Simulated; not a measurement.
# RuCrS2, a composed functional: a self-consistent calculation at fixed positions

Program: an electronic-structure code (development build), plane waves with its own PAW datasets. The cell is a known structure type with other elements put in, at an estimated volume. It was generated, and needn't be a real material.

## Input

Lengths are in Å, energies in eV and positions fractional. Keys for the starting density, mixing and convergence are left out.

```yaml
crystal:
  lattice:
    - [1.705167, 2.953436, 0.0]
    - [-1.705167, 2.953436, 0.0]
    - [-1.705167, 0.984475, 7.006478]
  atoms:
    - { symbol: Ru, position: [0.8327, 0.3346, 0.4982] }
    - { symbol: Cr, position: [0.3333, 0.3334, 0.9999] }
    - { symbol: S, position: [0.9403, 0.1194, 0.821] }
    - { symbol: S, position: [0.7253, 0.5494, 0.176] }
kpoints:
  mp_grid: { grid: [6, 6, 3], shift: [0.0, 0.0, 0.5] }
magnetization:
  spin_polarized: false
scf:
  occupations: { method: gaussian, width: 0.0198 }
  lower_state_search: "off"
hamiltonian:
  pseudopotentials: { kind: paw }
  xc: { exchange: r2scan, correlation: pbe }
basis:
  ecutwfc: 500
```

## Result

- Free energy: -11083.3072 eV per cell, -2770.8268 eV per atom (its zero depends on the PAW datasets)
- Energy extrapolated to zero smearing: -11083.3059 eV per cell
- Valence electrons: 42
- k-points at the start of the run: 34
- Spin: not polarised

Electrons near each atom are the smooth valence density's integral over a sphere (radii in Å: Ru 1.40, Cr 1.40, S 1.32). The spheres may overlap, only waves up to 11 Å⁻¹ are summed, and the values aren't ionic charges.

| Atom | Electrons |
|---|---|
| Ru 1 | 14.92 |
| Cr 2 | 13.74 |
| S 3 | 5.65 |
| S 4 | 5.67 |

Long-wave Fourier components of the smooth valence density, as its integral over the cell times exp(-iG·r), in electrons:

| h k l | d, Å | Re | Im |
|---|---|---|---|
| 0 0 1 | 7.006 | 2.87 | -0.11 |
| 0 0 2 | 3.503 | 17.0 | 0.18 |
| 1 1 0 | 2.925 | 2.00 | -3.56 |
| 1 0 0 | 2.925 | 2.00 | 3.56 |
| 0 1 1 | 2.925 | 2.00 | 3.55 |
| 0 1 0 | 2.843 | -9.67 | -16.6 |
| 1 1 1 | 2.843 | -9.66 | 16.6 |
| 1 0 -1 | 2.843 | -9.66 | -16.6 |
| 1 1 -1 | 2.575 | -6.48 | 11.4 |
| 1 0 1 | 2.575 | -6.48 | -11.4 |
| 0 1 2 | 2.575 | -6.49 | -11.4 |
| 0 1 -1 | 2.417 | -1.61 | -2.96 |
| 1 0 -2 | 2.417 | -1.62 | -2.98 |
| 1 1 2 | 2.417 | -1.62 | 2.98 |

This state isn't known to be the ground state.
